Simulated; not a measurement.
# NaCrSe2, a composed functional: a self-consistent calculation at fixed positions

Program: an electronic-structure code (development build), plane waves with its own PAW datasets. The cell matches entry 9012110 of the Crystallography Open Database, at 0.997 times its volume per atom.

## Input

Lengths are in Å, energies in eV and positions fractional. Keys for the starting density, mixing and convergence are left out.

```yaml
crystal:
  lattice:
    - [1.86439, 3.229211, 0.0]
    - [-1.86439, 3.229211, 0.0]
    - [0.0, -2.152808, 6.739308]
  atoms:
    - { symbol: Na, position: [0.5, 0.5, 0.5], spin: 0.0 }
    - { symbol: Cr, position: [0.0, 0.0, 0.0], spin: 3.0 }
    - { symbol: Se, position: [0.2655, 0.2655, 0.7965], spin: 0.0 }
    - { symbol: Se, position: [0.7345, 0.7345, 0.2035], spin: 0.0 }
kpoints:
  mp_grid: { grid: [6, 6, 3], shift: [0, 0, 0] }
magnetization:
  spin_polarized: true
scf:
  occupations: { method: fermi_dirac, width: 0.1038 }
hamiltonian:
  pseudopotentials: { kind: paw }
  xc:
    exchange: pbe
    correlation: pbe
    exx: { coeff: 0.483, omega: 0.126 }
basis:
  ecutwfc: 420
```

## Result

- Free energy: -15811.9277 eV per cell, -3952.9819 eV per atom (its zero depends on the PAW datasets)
- Energy extrapolated to zero smearing: -15811.9277 eV per cell
- Valence electrons: 55
- k-points at the start of the run: 34
- Spin: collinear
- Total spin moment of the cell: about 3.0 μB

Electrons near each atom are the smooth valence density's integral over a sphere (radii in Å: Na 1.40, Cr 1.40, Se 1.40). The spheres may overlap, only waves up to 11 Å⁻¹ are summed, and the values aren't ionic charges. The spin moments are the program's own, from other spheres that don't overlap.

| Atom | Electrons | Spin moment, μB |
|---|---|---|
| Na 1 | 8.28 | -0.01 |
| Cr 2 | 13.15 | 3.10 |
| Se 3 | 15.20 | -0.13 |
| Se 4 | 15.20 | -0.13 |

Long-wave Fourier components of the smooth valence density, as its integral over the cell times exp(-iG·r), in electrons:

| h k l | d, Å | Re | Im |
|---|---|---|---|
| 0 0 1 | 6.739 | 12.9 | 0.00 |
| 0 0 2 | 3.370 | -2.72 | 0.00 |
| 1 0 0 | 3.189 | 0.62 | 0.00 |
| 1 1 -1 | 3.189 | 0.62 | 0.00 |
| 0 1 0 | 3.189 | 0.62 | 0.00 |
| 1 0 -1 | 3.076 | -5.69 | 0.00 |
| 0 1 -1 | 3.076 | -5.69 | 0.00 |
| 1 1 0 | 3.076 | -5.69 | 0.00 |
| 1 0 1 | 2.721 | 33.9 | 0.00 |
| 0 1 1 | 2.721 | 33.9 | 0.00 |
| 1 1 -2 | 2.721 | 33.9 | 0.00 |
| 1 0 -2 | 2.523 | -6.97 | 0.00 |
| 0 1 -2 | 2.523 | -6.97 | 0.00 |
| 1 1 1 | 2.523 | -6.97 | 0.00 |

This state isn't known to be the ground state.
